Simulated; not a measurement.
# NaScSe2, a composed functional: a self-consistent calculation at fixed positions

Program: an electronic-structure code (development build), plane waves with its own PAW datasets. The cell is a known structure type with other elements put in, then strained and with its atoms displaced. It was generated, and needn't be a real material.

## Input

Lengths are in Å, energies in eV and positions fractional. Keys for the starting density, mixing and convergence are left out.

```yaml
crystal:
  lattice:
    - [3.838581, -0.019107, -0.04907]
    - [-1.935838, 3.412384, 0.021784]
    - [-2.012115, 1.138178, 6.864943]
  atoms:
    - { symbol: Na, position: [0.023541, 0.001772, 0.007708] }
    - { symbol: Sc, position: [0.551375, 0.572207, 0.522168] }
    - { symbol: Se, position: [0.280118, 0.797259, 0.701679] }
    - { symbol: Se, position: [0.788053, 0.210702, 0.269749] }
kpoints:
  mp_grid: { grid: [6, 5, 3], shift: [0.5, 0.5, 0.5] }
magnetization:
  spin_polarized: false
scf:
  occupations: { method: fermi_dirac }
  lower_state_search: "off"
hamiltonian:
  pseudopotentials: { kind: paw }
  xc:
    exchange: { pbe: { weight: 1.0, kappa: 0.505, mu: 0.1272 } }
    correlation: lyp
basis:
  ecutwfc: 420
```

## Result

- Free energy: -14423.0936 eV per cell, -3605.7734 eV per atom (its zero depends on the PAW datasets)
- Energy extrapolated to zero smearing: -14423.0936 eV per cell
- Valence electrons: 52
- k-points at the start of the run: 45
- Spin: not polarised

Electrons near each atom are the smooth valence density's integral over a sphere (radii in Å: Na 1.40, Sc 1.40, Se 1.40). The spheres may overlap, only waves up to 11 Å⁻¹ are summed, and the values aren't ionic charges.

| Atom | Electrons |
|---|---|
| Na 1 | 8.31 |
| Sc 2 | 9.70 |
| Se 3 | 15.26 |
| Se 4 | 15.11 |

Long-wave Fourier components of the smooth valence density, as its integral over the cell times exp(-iG·r), in electrons:

| h k l | d, Å | Re | Im |
|---|---|---|---|
| 0 0 1 | 6.840 | -7.46 | 0.28 |
| 0 0 2 | 3.420 | -7.59 | -6.46 |
| 0 1 0 | 3.358 | 7.09 | 2.82 |
| 1 -1 -1 | 3.324 | -1.53 | -1.90 |
| 1 0 0 | 3.274 | 0.96 | 1.00 |
| 0 1 1 | 3.228 | -10.5 | -5.68 |
| 1 0 -1 | 3.188 | -8.07 | 4.81 |
| 1 -1 0 | 3.170 | -8.04 | 4.04 |
| 0 1 -1 | 2.838 | 30.7 | -3.76 |
| 1 -1 -2 | 2.837 | 31.5 | -5.41 |
| 1 0 1 | 2.763 | 31.5 | -6.34 |
| 0 1 2 | 2.617 | 5.15 | 3.56 |
| 1 0 -2 | 2.615 | 7.90 | -3.04 |
| 1 -1 1 | 2.571 | 10.2 | -2.11 |

This state isn't known to be the ground state.
